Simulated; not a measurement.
# Ti4Li8O8, PBE +U: a self-consistent calculation at fixed positions

Program: an electronic-structure code (development build), plane waves with its own PAW datasets. The cell is a known structure type with other elements put in, at an estimated volume. It was generated, and needn't be a real material.

## Input

Lengths are in Å, energies in eV and positions fractional. Keys for the starting density, mixing and convergence are left out.

```yaml
crystal:
  lattice:
    - [3.88397765, -4.65526348, 0.0]
    - [1.29465922, -4.65526348, -7.60267934]
    - [2.58931843, 0.0, -7.60267934]
  atoms:
    - { symbol: Ti, position: [0.43905, 0.31715, 0.68285] }
    - { symbol: Ti, position: [0.93905, 0.81715, 0.18285] }
    - { symbol: Ti, position: [0.31095, 0.93285, 0.56715] }
    - { symbol: Ti, position: [0.81095, 0.43285, 0.06715] }
    - { symbol: Li, position: [0.2265, 0.9847, 0.1679] }
    - { symbol: Li, position: [0.7265, 0.4847, 0.6679] }
    - { symbol: Li, position: [0.3709, 0.4179, 0.2347] }
    - { symbol: Li, position: [0.8709, 0.9179, 0.7347] }
    - { symbol: Li, position: [0.26075, 0.44345, 0.88715] }
    - { symbol: Li, position: [0.76075, 0.94345, 0.38715] }
    - { symbol: Li, position: [0.15865, 0.13715, 0.69345] }
    - { symbol: Li, position: [0.65865, 0.63715, 0.19345] }
    - { symbol: O, position: [0.0551, 0.9851, 0.4248] }
    - { symbol: O, position: [0.5551, 0.4851, 0.9248] }
    - { symbol: O, position: [0.285, 0.6748, 0.2351] }
    - { symbol: O, position: [0.785, 0.1748, 0.7351] }
    - { symbol: O, position: [0.06415, 0.37685, 0.21535] }
    - { symbol: O, position: [0.56415, 0.87685, 0.71535] }
    - { symbol: O, position: [0.09365, 0.46535, 0.62685] }
    - { symbol: O, position: [0.59365, 0.96535, 0.12685] }
kpoints:
  mp_grid: { grid: [4, 5, 5], shift: [0.5, 0.5, 0.5] }
magnetization:
  spin_polarized: true
scf:
  occupations: { method: fermi_dirac, width: 0.0686 }
hamiltonian:
  pseudopotentials: { kind: paw }
  xc: pbe
  hubbard:
    projectors: all-electron-ortho-atomic
    sites: [{ species: Ti, l: d, u_eff: 4.46 }]
basis:
  ecutwfc: 420
```

## Result

- Free energy: -16168.1589 eV per cell, -808.4079 eV per atom (its zero depends on the PAW datasets)
- Energy extrapolated to zero smearing: -16168.1589 eV per cell
- Valence electrons: 120
- k-points at the start of the run: 50
- Spin: collinear, with every site's spin moment under 0.01 μB

Electrons near each atom are the smooth valence density's integral over a sphere (radii in Å: Ti 1.40, Li 1.40, O 0.95). The spheres may overlap, only waves up to 11 Å⁻¹ are summed, and the values aren't ionic charges.

| Atom | Electrons |
|---|---|
| Ti 1 | 13.86 |
| Ti 2 | 13.86 |
| Ti 3 | 13.86 |
| Ti 4 | 13.86 |
| Li 5 | 3.24 |
| Li 6 | 3.24 |
| Li 7 | 3.24 |
| Li 8 | 3.24 |
| Li 9 | 3.14 |
| Li 10 | 3.14 |
| Li 11 | 3.14 |
| Li 12 | 3.14 |
| O 13 | 5.98 |
| O 14 | 5.98 |
| O 15 | 5.98 |
| O 16 | 5.98 |
| O 17 | 5.98 |
| O 18 | 5.98 |
| O 19 | 5.98 |
| O 20 | 5.98 |

Long-wave Fourier components of the smooth valence density, as its integral over the cell times exp(-iG·r), in electrons:

| h k l | d, Å | Re | Im |
|---|---|---|---|
| 1 1 0 | 4.655 | 1.98 | 0.00 |
| 1 0 -1 | 3.970 | -1.68 | 36.9 |
| 1 2 1 | 3.970 | 1.68 | 36.9 |
| 0 2 2 | 3.801 | 43.4 | -1.05 |
| 1 -1 -2 | 2.944 | 2.27 | -27.0 |
| 1 3 2 | 2.944 | 2.27 | 27.0 |
| 2 1 1 | 2.495 | -1.64 | 0.00 |
| 1 0 1 | 2.495 | -1.64 | 0.00 |
| 2 0 0 | 2.370 | -0.70 | 2.37 |
| 2 2 2 | 2.370 | 0.70 | 2.37 |
| 1 1 2 | 2.370 | -0.70 | -2.37 |
| 1 -1 0 | 2.370 | 0.70 | -2.37 |
| 2 2 0 | 2.328 | -10.1 | 0.00 |
| 1 -2 -3 | 2.226 | 0.41 | 32.8 |

This state isn't known to be the ground state.
